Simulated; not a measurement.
# Zr12Ir4, PBE: a self-consistent calculation at fixed positions

Program: an electronic-structure code (development build), plane waves with its own PAW datasets. The cell is strained, with displaced atoms. It was generated, and needn't be a real material.

## Input

Lengths are in Å, energies in eV and positions fractional. Keys for the starting density, mixing and convergence are left out.

```yaml
crystal:
  lattice:
    - [-0.159402, 0.183622, 5.748966]
    - [5.502173, -5.522475, 2.547696]
    - [5.349908, 5.210808, -2.851409]
  atoms:
    - { symbol: Zr, position: [0.536654, 0.991565, 0.573725] }
    - { symbol: Zr, position: [0.440173, 0.589444, 0.986211] }
    - { symbol: Zr, position: [0.971616, 0.991708, 0.412911] }
    - { symbol: Zr, position: [0.044204, 0.410823, 0.997863] }
    - { symbol: Ir, position: [0.002835, 0.299939, 0.295554] }
    - { symbol: Ir, position: [0.692186, 0.295277, 0.714566] }
    - { symbol: Ir, position: [0.002977, 0.706025, 0.702905] }
    - { symbol: Ir, position: [0.305118, 0.702395, 0.300514] }
    - { symbol: Zr, position: [0.486739, 0.357573, 0.350707] }
    - { symbol: Zr, position: [0.142803, 0.354107, 0.646968] }
    - { symbol: Zr, position: [0.506234, 0.646427, 0.638643] }
    - { symbol: Zr, position: [0.837312, 0.651467, 0.351241] }
    - { symbol: Zr, position: [0.334136, 0.006976, 0.187433] }
    - { symbol: Zr, position: [0.640275, 0.18789, 0.994425] }
    - { symbol: Zr, position: [0.166698, 0.994102, 0.810693] }
    - { symbol: Zr, position: [0.816922, 0.820765, 0.994479] }
kpoints:
  mp_grid: { grid: [4, 3, 3], shift: [0.0, 0.0, 0.0] }
magnetization:
  spin_polarized: false
scf:
  occupations: { method: fermi_dirac }
  lower_state_search: "off"
hamiltonian:
  pseudopotentials: { kind: paw }
  xc: pbe
basis:
  ecutwfc: 420
```

## Result

- Free energy: -97955.2678 eV per cell, -6122.2042 eV per atom (its zero depends on the PAW datasets)
- Energy extrapolated to zero smearing: -97954.9519 eV per cell
- Valence electrons: 212
- k-points at the start of the run: 19
- Spin: not polarised

Electrons near each atom are the smooth valence density's integral over a sphere (radii in Å: Zr 1.40, Ir 1.40). The spheres may overlap, only waves up to 11 Å⁻¹ are summed, and the values aren't ionic charges.

| Atom | Electrons |
|---|---|
| Zr 1 | 10.07 |
| Zr 2 | 10.08 |
| Zr 3 | 10.06 |
| Zr 4 | 10.09 |
| Ir 5 | 16.08 |
| Ir 6 | 16.07 |
| Ir 7 | 16.09 |
| Ir 8 | 16.09 |
| Zr 9 | 10.06 |
| Zr 10 | 10.07 |
| Zr 11 | 10.17 |
| Zr 12 | 10.10 |
| Zr 13 | 10.11 |
| Zr 14 | 10.11 |
| Zr 15 | 10.09 |
| Zr 16 | 10.02 |

Long-wave Fourier components of the smooth valence density, as its integral over the cell times exp(-iG·r), in electrons:

| h k l | d, Å | Re | Im |
|---|---|---|---|
| 0 1 0 | 7.896 | -10.7 | 1.34 |
| 0 0 1 | 7.476 | -11.1 | 0.92 |
| 0 1 -1 | 5.444 | 1.20 | -2.71 |
| 0 1 1 | 5.414 | 0.40 | -3.45 |
| 1 0 0 | 5.207 | 8.74 | -2.99 |
| 1 0 -1 | 5.182 | 12.5 | 1.75 |
| 1 1 0 | 4.960 | 10.2 | -0.93 |
| 1 1 -1 | 4.949 | 13.9 | 0.02 |
| 0 2 0 | 3.948 | -22.3 | 2.80 |
| 1 -1 0 | 3.917 | -11.8 | 0.06 |
| 1 -1 -1 | 3.900 | -17.4 | 2.49 |
| 0 0 2 | 3.738 | -21.4 | 4.55 |
| 1 0 1 | 3.719 | -14.7 | 1.20 |
| 1 0 -2 | 3.692 | -14.6 | 2.61 |

This state isn't known to be the ground state.
